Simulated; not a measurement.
# TaPd3, PBEsol with spin-orbit coupling: a self-consistent calculation at fixed positions

Program: an electronic-structure code (development build), plane waves with its own PAW datasets. The cell is a known structure type with other elements put in, then strained and with its atoms displaced. It was generated, and needn't be a real material.

## Input

Lengths are in Å, energies in eV and positions fractional. Keys for the starting density, mixing and convergence are left out.

```yaml
crystal:
  lattice:
    - [0.041494, 3.766022, -0.081824]
    - [3.802337, 0.041494, -0.037812]
    - [1.960802, 1.987907, -3.930991]
  atoms:
    - { symbol: Ta, position: [0.012124, 0.011387, 0.01345] }
    - { symbol: Pd, position: [0.774352, 0.250456, 0.49322] }
    - { symbol: Pd, position: [0.248695, 0.728505, 0.505848] }
    - { symbol: Pd, position: [0.499764, 0.48271, 0.015211] }
kpoints:
  mp_grid: { grid: [5, 5, 5], shift: [0.5, 0.5, 0.0] }
magnetization:
  noncollinear: true
  spin_orbit: true
scf:
  occupations: { method: fermi_dirac }
hamiltonian:
  pseudopotentials: { kind: paw_fr }
  xc: pbesol
basis:
  ecutwfc: 420
```

## Result

- Free energy: -30556.2309 eV per cell, -7639.0577 eV per atom (its zero depends on the PAW datasets)
- Energy extrapolated to zero smearing: -30556.2039 eV per cell
- Valence electrons: 67
- k-points at the start of the run: 63
- Spin: spinor wavefunctions, with every site's spin moment under 0.01 μB

Electrons near each atom are the smooth valence density's integral over a sphere (radii in Å: Ta 1.40, Pd 1.40). The spheres may overlap, only waves up to 11 Å⁻¹ are summed, and the values aren't ionic charges.

| Atom | Electrons |
|---|---|
| Ta 1 | 11.40 |
| Pd 2 | 17.78 |
| Pd 3 | 17.77 |
| Pd 4 | 17.80 |

Long-wave Fourier components of the smooth valence density, as the integral over the cell of the density times exp(-iG·r), in electrons:

| h k l | d, Å | Re | Im |
|---|---|---|---|
| 0 0 1 | 3.868 | -5.44 | -2.10 |
| 1 0 1 | 3.443 | -6.36 | 0.06 |
| 0 1 1 | 3.438 | -4.61 | -1.31 |
| 0 1 0 | 3.386 | -6.96 | -2.04 |
| 1 0 0 | 3.328 | -3.26 | -0.72 |
| 1 1 1 | 2.703 | -4.93 | -1.10 |
| 1 -1 0 | 2.646 | -4.71 | 1.74 |
| 1 1 2 | 2.264 | 30.2 | -2.05 |
| 1 -1 1 | 2.201 | 29.0 | -4.33 |
| 1 0 2 | 2.171 | -4.23 | 0.57 |
| 1 1 0 | 2.171 | 28.5 | 0.22 |
| 1 -1 -1 | 2.167 | 28.5 | -2.10 |
| 0 1 2 | 2.153 | -4.15 | -0.29 |
| 0 1 -1 | 2.115 | -2.29 | -1.48 |

This state isn't known to be the ground state.
